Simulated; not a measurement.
# Mg2C2O6Cs2S2, r2SCAN: a self-consistent calculation at fixed positions

Program: an electronic-structure code (development build), plane waves with its own PAW datasets. The cell is a stack of two films. It was generated, and needn't be a real material.

## Input

Lengths are in Å, energies in eV and positions fractional. Keys for the starting density, mixing and convergence are left out.

```yaml
crystal:
  lattice:
    - [5.032836, 0.154376, -0.044464]
    - [2.690496, 5.679924, -0.209383]
    - [-0.091282, -0.340725, 10.157567]
  atoms:
    - { symbol: Mg, position: [0.181516, 0.725248, 0.11461] }
    - { symbol: Mg, position: [0.4836, 0.137308, 0.287834] }
    - { symbol: C, position: [0.850678, 0.417889, 0.200104] }
    - { symbol: C, position: [0.551553, 0.029652, 0.040407] }
    - { symbol: O, position: [0.732431, 0.368866, 0.292394] }
    - { symbol: O, position: [0.114898, 0.432863, 0.206752] }
    - { symbol: O, position: [0.675332, 0.491033, 0.107576] }
    - { symbol: O, position: [0.264338, 0.864634, 0.281171] }
    - { symbol: O, position: [0.258518, 0.021171, 0.032073] }
    - { symbol: O, position: [0.711511, 0.969675, 0.13427] }
    - { symbol: Cs, position: [0.455033, 0.29134, 0.809415] }
    - { symbol: Cs, position: [0.179787, 0.85555, 0.524855] }
    - { symbol: S, position: [0.765335, 0.671104, 0.756595] }
    - { symbol: S, position: [0.877821, 0.444822, 0.569756] }
kpoints:
  mp_grid: { grid: [4, 3, 2], shift: [0.0, 0.5, 0.0] }
magnetization:
  spin_polarized: false
scf:
  occupations: { method: fermi_dirac }
  lower_state_search: "off"
hamiltonian:
  pseudopotentials: { kind: paw }
  xc: r2scan
basis:
  ecutwfc: 500
```

## Result

- Free energy: -20950.4904 eV per cell, -1496.4636 eV per atom (its zero depends on the PAW datasets)
- Energy extrapolated to zero smearing: -20950.3382 eV per cell
- Valence electrons: 94
- k-points at the start of the run: 14
- Spin: not polarised

Electrons near each atom are the smooth valence density's integral over a sphere (radii in Å: Mg 1.40, C 1.06, O 0.95, Cs 1.40, S 1.32). The spheres may overlap, only waves up to 11 Å⁻¹ are summed, and the values aren't ionic charges.

| Atom | Electrons |
|---|---|
| Mg 1 | 9.05 |
| Mg 2 | 9.04 |
| C 3 | 5.98 |
| C 4 | 4.79 |
| O 5 | 6.00 |
| O 6 | 5.87 |
| O 7 | 6.03 |
| O 8 | 5.54 |
| O 9 | 5.61 |
| O 10 | 6.11 |
| Cs 11 | 6.71 |
| Cs 12 | 6.72 |
| S 13 | 5.20 |
| S 14 | 5.18 |

Long-wave Fourier components of the smooth valence density, as its integral over the cell times exp(-iG·r), in electrons:

| h k l | d, Å | Re | Im |
|---|---|---|---|
| 0 0 1 | 10.140 | 13.0 | -29.7 |
| 0 1 0 | 5.586 | 0.25 | -0.83 |
| 0 0 2 | 5.070 | -15.7 | -19.6 |
| 0 1 -1 | 5.035 | 5.75 | 5.05 |
| 0 1 1 | 4.761 | 0.66 | -3.11 |
| 1 1 0 | 4.691 | -0.02 | -3.62 |
| 1 0 0 | 4.482 | -6.16 | -3.29 |
| 1 1 -1 | 4.326 | -2.01 | 9.77 |
| 1 1 1 | 4.192 | -4.31 | 0.59 |
| 1 0 1 | 4.120 | -10.2 | 0.46 |
| 1 0 -1 | 4.079 | -1.44 | -3.22 |
| 0 1 -2 | 3.884 | -2.64 | 5.35 |
| 0 1 2 | 3.636 | 20.0 | 13.6 |
| 1 1 -2 | 3.517 | 9.14 | -4.69 |

This state isn't known to be the ground state.
